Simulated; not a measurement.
# Cs2Os2Cu2Te6, PBEsol with spin-orbit coupling: a self-consistent calculation at fixed positions

Program: an electronic-structure code (development build), plane waves with its own PAW datasets. The cell is a known structure type with other elements put in, then strained and with its atoms displaced. It was generated, and needn't be a real material.

## Input

Lengths are in Å, energies in eV and positions fractional. Keys for the starting density, mixing and convergence are left out.

```yaml
crystal:
  lattice:
    - [4.094198, 0.001778, 0.00408]
    - [2.043713, -7.787666, 0.005029]
    - [-0.010552, 0.004059, -10.61942]
  atoms:
    - { symbol: Cs, position: [0.73233, 0.520238, 0.748034] }
    - { symbol: Cs, position: [0.276078, 0.464635, 0.233477] }
    - { symbol: Os, position: [0.018692, 0.996733, 0.995716] }
    - { symbol: Os, position: [0.984368, 0.003123, 0.512243] }
    - { symbol: Cu, position: [0.45993, 0.041515, 0.758856] }
    - { symbol: Cu, position: [0.548457, 0.93492, 0.263571] }
    - { symbol: Te, position: [0.349882, 0.227104, 0.955649] }
    - { symbol: Te, position: [0.616103, 0.763416, 0.439231] }
    - { symbol: Te, position: [0.653712, 0.751719, 0.053243] }
    - { symbol: Te, position: [0.346422, 0.24014, 0.566454] }
    - { symbol: Te, position: [0.056924, 0.890415, 0.743086] }
    - { symbol: Te, position: [0.949896, 0.120354, 0.26441] }
kpoints:
  mp_grid: { grid: [5, 3, 2], shift: [0.5, 0.5, 0.0] }
magnetization:
  noncollinear: true
  spin_orbit: true
scf:
  occupations: { method: gaussian, width: 0.1638 }
hamiltonian:
  pseudopotentials: { kind: paw_fr }
  xc: pbesol
basis:
  ecutwfc: 420
```

## Result

- Free energy: -88342.1683 eV per cell, -7361.8474 eV per atom (its zero depends on the PAW datasets)
- Energy extrapolated to zero smearing: -88342.1086 eV per cell
- Valence electrons: 184
- k-points at the start of the run: 16
- Spin: spinor wavefunctions, with every site's spin moment under 0.01 μB

Electrons near each atom are the smooth valence density's integral over a sphere (radii in Å: Cs 1.40, Os 1.40, Cu 1.40, Te 1.40). The spheres may overlap, only waves up to 11 Å⁻¹ are summed, and the values aren't ionic charges.

| Atom | Electrons |
|---|---|
| Cs 1 | 6.71 |
| Cs 2 | 6.73 |
| Os 3 | 14.57 |
| Os 4 | 14.64 |
| Cu 5 | 18.92 |
| Cu 6 | 18.84 |
| Te 7 | 14.20 |
| Te 8 | 14.19 |
| Te 9 | 14.13 |
| Te 10 | 14.15 |
| Te 11 | 14.40 |
| Te 12 | 14.22 |

Long-wave Fourier components of the smooth valence density, as its integral over the cell times exp(-iG·r), in electrons:

| h k l | d, Å | Re | Im |
|---|---|---|---|
| 0 0 1 | 10.619 | -0.84 | 1.38 |
| 0 1 0 | 7.789 | 75.0 | 1.26 |
| 0 1 -1 | 6.283 | -12.3 | -3.48 |
| 0 1 1 | 6.278 | 7.90 | 3.01 |
| 0 0 2 | 5.310 | -6.12 | 1.49 |
| 0 1 -2 | 4.389 | -9.87 | -7.39 |
| 0 1 2 | 4.386 | -14.3 | 4.78 |
| 1 0 0 | 3.961 | -16.4 | -1.47 |
| 1 1 0 | 3.959 | -26.5 | -5.98 |
| 0 2 0 | 3.894 | 13.7 | 1.86 |
| 1 0 -1 | 3.713 | -19.2 | -3.92 |
| 1 1 -1 | 3.712 | 7.39 | -1.24 |
| 1 0 1 | 3.709 | 19.6 | -0.37 |
| 1 1 1 | 3.707 | -13.1 | 1.06 |

This state isn't known to be the ground state.
